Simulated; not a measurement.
# Ta2S4In2, Hartree-Fock: a self-consistent calculation at fixed positions

Program: an electronic-structure code (development build), plane waves with its own PAW datasets. The cell is a known structure type with other elements put in, at an estimated volume. It was generated, and needn't be a real material.

## Input

Lengths are in Å, energies in eV and positions fractional. Keys for the starting density, mixing and convergence are left out.

```yaml
crystal:
  lattice:
    - [1.660261, 2.875655, 0.0]
    - [-1.660261, 2.875655, 0.0]
    - [0.0, 0.0, 17.518825]
  atoms:
    - { symbol: Ta, position: [0.3333, 0.3334, 0.25] }
    - { symbol: Ta, position: [0.6666, 0.6667, 0.75] }
    - { symbol: S, position: [0.0, 0.0, 0.16] }
    - { symbol: S, position: [0.0, 0.0, 0.66] }
    - { symbol: S, position: [0.0, 0.0, 0.34] }
    - { symbol: S, position: [0.0, 0.0, 0.84] }
    - { symbol: In, position: [0.0, 0.0, 0.0] }
    - { symbol: In, position: [0.0, 0.0, 0.5] }
kpoints:
  mp_grid: { grid: [4, 4, 1], shift: [0, 0, 0] }
magnetization:
  spin_polarized: false
scf:
  occupations: { method: fermi_dirac }
hamiltonian:
  pseudopotentials: { kind: paw }
  xc: hf
basis:
  ecutwfc: 420
```

## Result

The hybrid ran on the mesh above. Its free energy and density were then corrected to a 6×6×1 mesh, by adding the change that a PBE run showed between the two meshes.

- Free energy: -34247.0167 eV per cell, -4280.8771 eV per atom (its zero depends on the PAW datasets)
- Valence electrons: 76
- k-points at the start of the run: 7
- Spin: not polarised

Electrons near each atom are the smooth valence density's integral over a sphere (radii in Å: Ta 1.40, S 1.32, In 1.40). The spheres may overlap, only waves up to 11 Å⁻¹ are summed, and the values aren't ionic charges.

| Atom | Electrons |
|---|---|
| Ta 1 | 11.14 |
| Ta 2 | 11.14 |
| S 3 | 5.63 |
| S 4 | 5.63 |
| S 5 | 5.63 |
| S 6 | 5.63 |
| In 7 | 11.25 |
| In 8 | 11.25 |

Long-wave Fourier components of the smooth valence density, as its integral over the cell times exp(-iG·r), in electrons:

| h k l | d, Å | Re | Im |
|---|---|---|---|
| 0 0 2 | 8.759 | -8.97 | 0.00 |
| 0 0 4 | 4.380 | 26.9 | 0.00 |
| 0 0 6 | 2.920 | 12.4 | 0.00 |
| 1 0 0 | 2.876 | 18.1 | 0.04 |
| 0 1 0 | 2.876 | 18.1 | -0.04 |
| 1 1 0 | 2.876 | 18.1 | 0.00 |
| 1 0 1 | 2.838 | -10.4 | -0.05 |
| 1 0 -1 | 2.838 | 10.4 | 0.05 |
| 0 1 1 | 2.838 | -10.4 | 0.05 |
| 0 1 -1 | 2.838 | 10.4 | -0.05 |
| 1 1 1 | 2.838 | 10.4 | 0.00 |
| 1 1 -1 | 2.838 | -10.4 | 0.00 |
| 1 0 2 | 2.732 | 15.7 | -0.05 |
| 1 0 -2 | 2.732 | 15.7 | -0.05 |

This state isn't known to be the ground state.
